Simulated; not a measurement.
# Lu2NaS4, PBE with spin-orbit coupling: a self-consistent calculation at fixed positions

Program: an electronic-structure code (development build), plane waves with its own PAW datasets. The cell is a crystal's, with a point defect. It was generated, and needn't be a real material.

## Input

Lengths are in Å, energies in eV and positions fractional. Keys for the starting density, mixing and convergence are left out.

```yaml
crystal:
  lattice:
    - [5.770363, 3.369028, 0.084901]
    - [-1.97478, 3.457928, -0.012316]
    - [0.108324, -2.266924, 6.842542]
  atoms:
    - { symbol: Lu, position: [0.266839, 0.799543, 0.499036] }
    - { symbol: Lu, position: [0.753928, 0.295324, 0.475787] }
    - { symbol: Na, position: [0.481229, 0.532125, 0.007183] }
    - { symbol: S, position: [0.114426, 0.41265, 0.739401] }
    - { symbol: S, position: [0.609645, 0.87322, 0.719039] }
    - { symbol: S, position: [0.375192, 0.161908, 0.264527] }
    - { symbol: S, position: [0.906682, 0.617861, 0.276264] }
kpoints:
  mp_grid: { grid: [3, 5, 3], shift: [0.5, 0.5, 0.0] }
magnetization:
  noncollinear: true
  spin_orbit: true
scf:
  occupations: { method: fermi_dirac }
hamiltonian:
  pseudopotentials: { kind: paw_fr }
  xc: pbe
basis:
  ecutwfc: 420
```

## Result

- Free energy: -34604.5534 eV per cell, -4943.5076 eV per atom (its zero depends on the PAW datasets)
- Energy extrapolated to zero smearing: -34604.4802 eV per cell
- Valence electrons: 83
- k-points at the start of the run: 23
- Spin: spinor wavefunctions, with every site's spin moment under 0.01 μB

Electrons near each atom are the smooth valence density's integral over a sphere (radii in Å: Lu 1.40, Na 1.40, S 1.32). The spheres may overlap, only waves up to 11 Å⁻¹ are summed, and the values aren't ionic charges.

| Atom | Electrons |
|---|---|
| Lu 1 | 22.82 |
| Lu 2 | 22.81 |
| Na 3 | 8.23 |
| S 4 | 5.18 |
| S 5 | 5.31 |
| S 6 | 5.34 |
| S 7 | 5.33 |

Long-wave Fourier components of the smooth valence density, as its integral over the cell times exp(-iG·r), in electrons:

| h k l | d, Å | Re | Im |
|---|---|---|---|
| 0 0 1 | 6.849 | -39.6 | -3.95 |
| 1 0 0 | 6.620 | -9.36 | -1.76 |
| 1 0 -1 | 5.122 | -8.30 | -0.98 |
| 1 0 1 | 4.465 | -3.22 | -1.47 |
| 0 1 -1 | 3.830 | -3.58 | -0.41 |
| 0 1 0 | 3.817 | -7.92 | 1.38 |
| 0 0 2 | 3.424 | 30.5 | 5.12 |
| 1 1 -1 | 3.384 | -25.4 | 15.3 |
| 1 -1 0 | 3.350 | -30.0 | -6.25 |
| 2 0 0 | 3.310 | -26.7 | 6.24 |
| 1 1 0 | 3.265 | 28.4 | -12.0 |
| 1 -1 1 | 3.250 | 29.0 | 11.7 |
| 1 0 -2 | 3.226 | -3.55 | -2.58 |
| 2 0 -1 | 3.153 | 29.6 | -5.23 |

This state isn't known to be the ground state.
